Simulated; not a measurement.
# Ba2V2O6, r2SCAN +U: a self-consistent calculation at fixed positions

Program: an electronic-structure code (development build), plane waves with its own PAW datasets. The cell is a known structure type with other elements put in, at an estimated volume. It was generated, and needn't be a real material.

## Input

Lengths are in Å, energies in eV and positions fractional. Keys for the starting density, mixing and convergence are left out.

```yaml
crystal:
  lattice:
    - [7.90222304, 0.0, 0.0]
    - [0.01103315, 3.95109169, 0.0]
    - [0.01103315, 0.0110034, 3.95108276]
  atoms:
    - { symbol: Ba, position: [0.0, 0.0, 0.0] }
    - { symbol: Ba, position: [0.5, 0.0, 0.0] }
    - { symbol: V, position: [0.244, 0.488, 0.488] }
    - { symbol: V, position: [0.744, 0.488, 0.488] }
    - { symbol: O, position: [0.2558, 0.5116, 0.0195] }
    - { symbol: O, position: [0.7558, 0.5116, 0.0195] }
    - { symbol: O, position: [0.00975, 0.5116, 0.5116] }
    - { symbol: O, position: [0.50975, 0.5116, 0.5116] }
    - { symbol: O, position: [0.2558, 0.0195, 0.5116] }
    - { symbol: O, position: [0.7558, 0.0195, 0.5116] }
kpoints:
  mp_grid: { grid: [3, 5, 5], shift: [0.5, 0.0, 0.0] }
magnetization:
  spin_polarized: true
scf:
  occupations: { method: fermi_dirac }
hamiltonian:
  pseudopotentials: { kind: paw }
  xc: r2scan
  hubbard:
    projectors: all-electron-ortho-atomic
    sites:
      - { species: V, l: d, u_eff: 6.75 }
      - { species: O, l: p, u_eff: 5.88 }
basis:
  ecutwfc: 500
```

## Result

- Free energy: -21165.8204 eV per cell, -2116.5820 eV per atom (its zero depends on the PAW datasets)
- Energy extrapolated to zero smearing: -21165.8204 eV per cell
- Valence electrons: 82
- k-points at the start of the run: 24
- Spin: collinear
- Total spin moment of the cell: about 2.0 μB

Electrons near each atom are the smooth valence density's integral over a sphere (radii in Å: Ba 1.40, V 1.40, O 0.95). The spheres may overlap, only waves up to 11 Å⁻¹ are summed, and the values aren't ionic charges. The spin moments are the program's own, from other spheres that don't overlap.

| Atom | Electrons | Spin moment, μB |
|---|---|---|
| Ba 1 | 7.45 | 0.00 |
| Ba 2 | 7.45 | 0.00 |
| V 3 | 12.90 | 0.92 |
| V 4 | 12.90 | 0.92 |
| O 5 | 5.86 | -0.06 |
| O 6 | 5.86 | -0.06 |
| O 7 | 5.86 | -0.06 |
| O 8 | 5.86 | -0.06 |
| O 9 | 5.86 | -0.06 |
| O 10 | 5.86 | -0.06 |

Long-wave Fourier components of the smooth valence density, as the integral over the cell of the density times exp(-iG·r), in electrons:

| h k l | d, Å | Re | Im |
|---|---|---|---|
| 2 0 0 | 3.951 | -18.8 | -1.20 |
| 0 1 0 | 3.951 | -18.8 | -1.20 |
| 0 0 1 | 3.951 | -18.8 | -1.20 |
| 2 0 1 | 2.798 | 12.3 | 4.50 |
| 2 1 0 | 2.798 | 12.3 | 4.50 |
| 0 1 1 | 2.798 | 12.3 | 4.50 |
| 2 -1 0 | 2.790 | 12.4 | 0.00 |
| 2 0 -1 | 2.790 | 12.4 | 0.00 |
| 0 1 -1 | 2.790 | 12.4 | 0.00 |
| 2 1 1 | 2.288 | 12.4 | -8.84 |
| 2 -1 -1 | 2.279 | 12.5 | 2.96 |
| 2 1 -1 | 2.279 | 12.5 | -2.96 |
| 2 -1 1 | 2.279 | 12.5 | -2.96 |
| 4 0 0 | 1.976 | 30.6 | -1.65 |

This state isn't known to be the ground state.
